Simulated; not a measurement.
# C2Y, r2SCAN: a self-consistent calculation at fixed positions

Program: an electronic-structure code (development build), plane waves with its own PAW datasets. The cell is disordered. It was generated, and needn't be a real material.

## Input

Lengths are in Å, energies in eV and positions fractional. Keys for the starting density, mixing and convergence are left out.

```yaml
crystal:
  lattice:
    - [2.947625, 0.306534, -0.056885]
    - [0.536053, 3.972186, 0.429972]
    - [-0.254976, -0.38257, 3.815168]
  atoms:
    - { symbol: C, position: [0.51274, 0.229532, 0.387242] }
    - { symbol: C, position: [0.997183, 0.169554, 0.112542] }
    - { symbol: "Y", position: [0.594916, 0.736445, 0.816456] }
kpoints:
  mp_grid: { grid: [6, 5, 5], shift: [0.0, 0.5, 0.5] }
magnetization:
  spin_polarized: false
scf:
  occupations: { method: fermi_dirac }
  lower_state_search: "off"
hamiltonian:
  pseudopotentials: { kind: paw }
  xc: r2scan
basis:
  ecutwfc: 500
```

## Result

- Free energy: -4360.3946 eV per cell, -1453.4649 eV per atom (its zero depends on the PAW datasets)
- Energy extrapolated to zero smearing: -4360.3758 eV per cell
- Valence electrons: 19
- k-points at the start of the run: 76
- Spin: not polarised

Electrons near each atom are the smooth valence density's integral over a sphere (radii in Å: C 1.06, Y 1.40). The spheres may overlap, only waves up to 11 Å⁻¹ are summed, and the values aren't ionic charges.

| Atom | Electrons |
|---|---|
| C 1 | 3.52 |
| C 2 | 3.58 |
| Y 3 | 8.95 |

Long-wave Fourier components of the smooth valence density, as its integral over the cell times exp(-iG·r), in electrons:

| h k l | d, Å | Re | Im |
|---|---|---|---|
| 0 1 0 | 3.920 | 1.27 | 1.25 |
| 0 0 1 | 3.824 | 2.74 | 2.43 |
| 1 0 0 | 2.869 | -4.10 | 3.01 |
| 0 1 1 | 2.768 | -6.26 | 1.05 |
| 0 1 -1 | 2.708 | 7.01 | 3.22 |
| 1 1 0 | 2.625 | -1.16 | -3.59 |
| 1 0 -1 | 2.411 | 3.41 | 3.82 |
| 1 1 -1 | 2.244 | -2.97 | -1.44 |
| 1 0 1 | 2.195 | -0.48 | -1.89 |
| 1 -1 0 | 2.094 | 2.33 | 2.28 |
| 1 1 1 | 2.092 | 2.57 | -4.70 |
| 0 2 0 | 1.960 | -4.11 | -1.49 |
| 0 0 2 | 1.912 | -1.25 | 1.94 |
| 1 -1 -1 | 1.905 | 3.05 | 0.79 |

This state isn't known to be the ground state.
